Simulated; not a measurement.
# Na8O6Fe2, LDA +U: a self-consistent calculation at fixed positions

Program: an electronic-structure code (development build), plane waves with its own PAW datasets. The cell is strained, with displaced atoms. It was generated, and needn't be a real material.

## Input

Lengths are in Å, energies in eV and positions fractional. Keys for the starting density, mixing and convergence are left out.

```yaml
crystal:
  lattice:
    - [-0.066865, 5.755388, 0.038178]
    - [5.448168, -2.940693, -0.020473]
    - [3.30495, -0.087714, -7.708057]
  atoms:
    - { symbol: Na, position: [0.878126, 0.421932, 0.369827] }
    - { symbol: Na, position: [0.543228, 0.423422, 0.860228] }
    - { symbol: O, position: [0.65975, 0.334676, 0.14083] }
    - { symbol: O, position: [0.642628, 0.286052, 0.670862] }
    - { symbol: Na, position: [0.259432, 0.226685, 0.551062] }
    - { symbol: Na, position: [0.961793, 0.241998, 0.057285] }
    - { symbol: Na, position: [0.094556, 0.580485, 0.66871] }
    - { symbol: Na, position: [0.519398, 0.587301, 0.167892] }
    - { symbol: O, position: [0.220375, 0.622391, 0.884512] }
    - { symbol: O, position: [0.387807, 0.609444, 0.407799] }
    - { symbol: Na, position: [0.762443, 0.805146, 0.470145] }
    - { symbol: Na, position: [0.042455, 0.749199, 0.95896] }
    - { symbol: O, position: [0.891526, 0.912373, 0.695187] }
    - { symbol: O, position: [0.996153, 0.873359, 0.195055] }
    - { symbol: Fe, position: [0.632909, 0.949915, 0.757765] }
    - { symbol: Fe, position: [0.3263, 0.965517, 0.248132] }
kpoints:
  mp_grid: { grid: [4, 4, 3], shift: [0.0, 0.5, 0.0] }
magnetization:
  spin_polarized: false
scf:
  occupations: { method: fermi_dirac }
  lower_state_search: "off"
hamiltonian:
  pseudopotentials: { kind: paw }
  xc: lda
  hubbard: { projectors: atomic, sites: [{ species: Fe, l: d, u_eff: 4.41 }] }
basis:
  ecutwfc: 420
```

## Result

- Free energy: -23896.5358 eV per cell, -1493.5335 eV per atom (its zero depends on the PAW datasets)
- Energy extrapolated to zero smearing: -23896.5239 eV per cell
- Valence electrons: 140
- k-points at the start of the run: 24
- Spin: not polarised

Electrons near each atom are the smooth valence density's integral over a sphere (radii in Å: Na 1.40, O 0.95, Fe 1.40). The spheres may overlap, only waves up to 11 Å⁻¹ are summed, and the values aren't ionic charges.

| Atom | Electrons |
|---|---|
| Na 1 | 8.37 |
| Na 2 | 8.41 |
| O 3 | 5.56 |
| O 4 | 5.56 |
| Na 5 | 8.82 |
| Na 6 | 8.64 |
| Na 7 | 8.61 |
| Na 8 | 8.51 |
| O 9 | 5.63 |
| O 10 | 5.54 |
| Na 11 | 8.59 |
| Na 12 | 9.05 |
| O 13 | 5.67 |
| O 14 | 5.60 |
| Fe 15 | 16.17 |
| Fe 16 | 15.77 |

Eigenvalues of the Hubbard occupation matrices (for one spin):

- Fe 15 3d: 0.29 0.33 0.89 0.98 0.99
- Fe 16 3d: 0.27 0.28 0.91 0.99 0.99

Long-wave Fourier components of the smooth valence density, as its integral over the cell times exp(-iG·r), in electrons:

| h k l | d, Å | Re | Im |
|---|---|---|---|
| 0 0 1 | 7.707 | 0.75 | 1.95 |
| 0 1 1 | 5.222 | -3.57 | 1.34 |
| 1 -1 0 | 5.016 | -5.67 | -4.66 |
| 0 1 0 | 4.976 | -0.31 | 11.7 |
| 1 0 0 | 4.946 | -3.60 | 5.42 |
| 1 -1 -1 | 4.677 | 9.18 | -3.38 |
| 1 0 1 | 4.564 | -9.22 | -1.35 |
| 0 1 2 | 3.874 | -33.9 | -17.9 |
| 0 0 2 | 3.853 | -19.3 | -6.18 |
| 1 0 -1 | 3.852 | 13.6 | -0.89 |
| 1 -1 1 | 3.851 | -21.8 | -7.32 |
| 0 1 -1 | 3.586 | -2.42 | 0.32 |
| 1 -1 -2 | 3.423 | 19.2 | 11.7 |
| 1 0 2 | 3.355 | 22.1 | -8.63 |

This state isn't known to be the ground state.
